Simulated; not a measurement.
# BaAu2, PBE: a self-consistent calculation at fixed positions

Program: an electronic-structure code (development build), plane waves with its own PAW datasets. The cell is strained, with displaced atoms. It was generated, and needn't be a real material.

## Input

Lengths are in Å, energies in eV and positions fractional. Keys for the starting density, mixing and convergence are left out.

```yaml
crystal:
  lattice:
    - [4.789968, 0.001515, -0.00024]
    - [-2.393672, 4.145841, -0.00233]
    - [-0.000206, -0.002426, 4.107903]
  atoms:
    - { symbol: Ba, position: [0.034647, 0.105919, 0.028882] }
    - { symbol: Au, position: [0.280105, 0.698243, 0.496246] }
    - { symbol: Au, position: [0.696457, 0.219891, 0.562213] }
kpoints:
  mp_grid: { grid: [4, 4, 5], shift: [0.0, 0.5, 0.5] }
magnetization:
  spin_polarized: false
scf:
  occupations: { method: fermi_dirac, width: 0.0118 }
  lower_state_search: "off"
hamiltonian:
  pseudopotentials: { kind: paw }
  xc: pbe
basis:
  ecutwfc: 420
```

## Result

- Free energy: -32248.3676 eV per cell, -10749.4559 eV per atom (its zero depends on the PAW datasets)
- Energy extrapolated to zero smearing: -32248.3670 eV per cell
- Valence electrons: 48
- k-points at the start of the run: 40
- Spin: not polarised

Electrons near each atom are the smooth valence density's integral over a sphere (radii in Å: Ba 1.40, Au 1.40). The spheres may overlap, only waves up to 11 Å⁻¹ are summed, and the values aren't ionic charges.

| Atom | Electrons |
|---|---|
| Ba 1 | 7.48 |
| Au 2 | 18.13 |
| Au 3 | 18.22 |

Long-wave Fourier components of the smooth valence density, as its integral over the cell times exp(-iG·r), in electrons:

| h k l | d, Å | Re | Im |
|---|---|---|---|
| 1 0 0 | 4.149 | -2.25 | -1.71 |
| 1 -1 0 | 4.147 | -22.3 | 7.43 |
| 0 1 0 | 4.147 | 2.33 | -3.83 |
| 0 0 1 | 4.108 | -22.7 | 4.23 |
| 1 0 -1 | 2.920 | 13.3 | 2.48 |
| 0 1 -1 | 2.920 | 0.02 | -2.90 |
| 1 -1 1 | 2.919 | 24.2 | -7.33 |
| 1 0 1 | 2.918 | 4.20 | -1.42 |
| 1 -1 -1 | 2.918 | 22.2 | 1.87 |
| 0 1 1 | 2.917 | 8.37 | -1.99 |
| 2 -1 0 | 2.395 | 12.1 | -0.69 |
| 1 1 0 | 2.395 | 18.4 | 4.30 |
| 1 -2 0 | 2.394 | 7.24 | -1.24 |
| 2 0 0 | 2.075 | -11.8 | -2.39 |

This state isn't known to be the ground state.
